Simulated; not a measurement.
# AuHgCl6Cs2, PBE: a self-consistent calculation at fixed positions

Program: an electronic-structure code (development build), plane waves with its own PAW datasets. The cell is a known structure type with other elements put in, at an estimated volume. It was generated, and needn't be a real material.

## Input

Lengths are in Å, energies in eV and positions fractional. Keys for the starting density, mixing and convergence are left out.

```yaml
crystal:
  lattice:
    - [0.0, 7.399874, 0.0]
    - [7.399874, 0.0, 0.0]
    - [3.699937, 3.699937, -5.413497]
  atoms:
    - { symbol: Au, position: [0.0, 0.0, 0.0] }
    - { symbol: Hg, position: [0.5, 0.5, 0.0] }
    - { symbol: Cl, position: [0.288, 0.288, 0.424] }
    - { symbol: Cl, position: [0.712, 0.712, 0.576] }
    - { symbol: Cs, position: [0.75, 0.25, 0.5] }
    - { symbol: Cs, position: [0.25, 0.75, 0.5] }
    - { symbol: Cl, position: [0.218, 0.218, 0.0] }
    - { symbol: Cl, position: [0.218, 0.782, 0.0] }
    - { symbol: Cl, position: [0.782, 0.782, 0.0] }
    - { symbol: Cl, position: [0.782, 0.218, 0.0] }
kpoints:
  mp_grid: { grid: [3, 3, 4], shift: [0.0, 0.0, 0.0] }
magnetization:
  spin_polarized: false
scf:
  occupations: { method: fermi_dirac }
  lower_state_search: "off"
hamiltonian:
  pseudopotentials: { kind: paw }
  xc: pbe
basis:
  ecutwfc: 420
```

## Result

- Free energy: -44791.6564 eV per cell, -4479.1656 eV per atom (its zero depends on the PAW datasets)
- Energy extrapolated to zero smearing: -44791.5981 eV per cell
- Valence electrons: 99
- k-points at the start of the run: 14
- Spin: not polarised

Electrons near each atom are the smooth valence density's integral over a sphere (radii in Å: Au 1.40, Hg 1.40, Cl 1.28, Cs 1.40). The spheres may overlap, only waves up to 11 Å⁻¹ are summed, and the values aren't ionic charges.

| Atom | Electrons |
|---|---|
| Au 1 | 18.14 |
| Hg 2 | 18.65 |
| Cl 3 | 6.26 |
| Cl 4 | 6.26 |
| Cs 5 | 6.68 |
| Cs 6 | 6.68 |
| Cl 7 | 6.30 |
| Cl 8 | 6.30 |
| Cl 9 | 6.30 |
| Cl 10 | 6.30 |

Long-wave Fourier components of the smooth valence density, as its integral over the cell times exp(-iG·r), in electrons:

| h k l | d, Å | Re | Im |
|---|---|---|---|
| 0 1 0 | 6.109 | 1.07 | 0.00 |
| 0 1 1 | 6.109 | 1.07 | 0.00 |
| 1 0 0 | 6.109 | 1.07 | 0.00 |
| 1 0 1 | 6.109 | 1.07 | 0.00 |
| 0 0 1 | 5.413 | 33.5 | 0.00 |
| 1 1 1 | 5.232 | 32.7 | 0.00 |
| 1 -1 0 | 5.232 | 32.7 | 0.00 |
| 1 1 0 | 3.762 | 29.4 | 0.00 |
| 1 1 2 | 3.762 | 29.4 | 0.00 |
| 1 -1 1 | 3.762 | 29.4 | 0.00 |
| 1 -1 -1 | 3.762 | 29.4 | 0.00 |
| 0 2 1 | 3.700 | 28.7 | 0.00 |
| 2 0 1 | 3.700 | 28.7 | 0.00 |
| 0 1 2 | 3.244 | 7.42 | 0.00 |

This state isn't known to be the ground state.
